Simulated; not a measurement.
# Bi4S4Ge4, PBE: a self-consistent calculation at fixed positions

Program: an electronic-structure code (development build), plane waves with its own PAW datasets. The cell is a known structure type with other elements put in, then strained and with its atoms displaced. It was generated, and needn't be a real material.

## Input

Lengths are in Å, energies in eV and positions fractional. Keys for the starting density, mixing and convergence are left out.

```yaml
crystal:
  lattice:
    - [7.545697, -0.031262, 0.134227]
    - [-0.037811, 9.646042, -0.19922]
    - [0.067113, -0.082358, 3.91057]
  atoms:
    - { symbol: Bi, position: [0.141569, 0.121803, 0.271157] }
    - { symbol: Bi, position: [0.845253, 0.863248, 0.722995] }
    - { symbol: Bi, position: [0.615844, 0.362757, 0.248649] }
    - { symbol: Bi, position: [0.379171, 0.615381, 0.743614] }
    - { symbol: S, position: [0.797068, 0.050325, 0.239476] }
    - { symbol: S, position: [0.215542, 0.956346, 0.740776] }
    - { symbol: S, position: [0.275513, 0.445717, 0.267296] }
    - { symbol: S, position: [0.696802, 0.523124, 0.761421] }
    - { symbol: Ge, position: [0.49368, 0.826507, 0.236758] }
    - { symbol: Ge, position: [0.531965, 0.184627, 0.734306] }
    - { symbol: Ge, position: [0.959959, 0.695643, 0.263332] }
    - { symbol: Ge, position: [0.009547, 0.305879, 0.733933] }
kpoints:
  mp_grid: { grid: [3, 2, 5], shift: [0.5, 0.0, 0.0] }
magnetization:
  spin_polarized: false
scf:
  occupations: { method: fermi_dirac }
  lower_state_search: "off"
hamiltonian:
  pseudopotentials: { kind: paw }
  xc: pbe
basis:
  ecutwfc: 420
```

## Result

- Free energy: -70367.5361 eV per cell, -5863.9613 eV per atom (its zero depends on the PAW datasets)
- Energy extrapolated to zero smearing: -70367.3988 eV per cell
- Valence electrons: 140
- k-points at the start of the run: 16
- Spin: not polarised

Electrons near each atom are the smooth valence density's integral over a sphere (radii in Å: Bi 1.40, S 1.32, Ge 1.40). The spheres may overlap, only waves up to 11 Å⁻¹ are summed, and the values aren't ionic charges.

| Atom | Electrons |
|---|---|
| Bi 1 | 12.90 |
| Bi 2 | 12.91 |
| Bi 3 | 12.98 |
| Bi 4 | 12.85 |
| S 5 | 5.27 |
| S 6 | 5.29 |
| S 7 | 5.29 |
| S 8 | 5.37 |
| Ge 9 | 12.53 |
| Ge 10 | 12.70 |
| Ge 11 | 12.72 |
| Ge 12 | 12.61 |

Long-wave Fourier components of the smooth valence density, as its integral over the cell times exp(-iG·r), in electrons:

| h k l | d, Å | Re | Im |
|---|---|---|---|
| 0 1 0 | 9.639 | 2.01 | -2.06 |
| 1 0 0 | 7.542 | -3.74 | 4.57 |
| 1 -1 0 | 5.960 | 11.5 | -0.11 |
| 1 1 0 | 5.920 | 5.56 | 1.27 |
| 0 2 0 | 4.820 | -19.8 | 2.23 |
| 1 -2 0 | 4.074 | 14.9 | -4.17 |
| 1 2 0 | 4.048 | -21.6 | -7.99 |
| 0 0 1 | 3.906 | -5.59 | -0.08 |
| 2 0 0 | 3.771 | 24.6 | -0.44 |
| 0 1 -1 | 3.674 | -9.25 | 3.73 |
| 0 1 1 | 3.569 | 7.64 | -1.09 |
| 2 -1 0 | 3.520 | 31.9 | -1.16 |
| 1 0 1 | 3.519 | -4.52 | -0.21 |
| 2 1 0 | 3.504 | -36.9 | -4.58 |

This state isn't known to be the ground state.
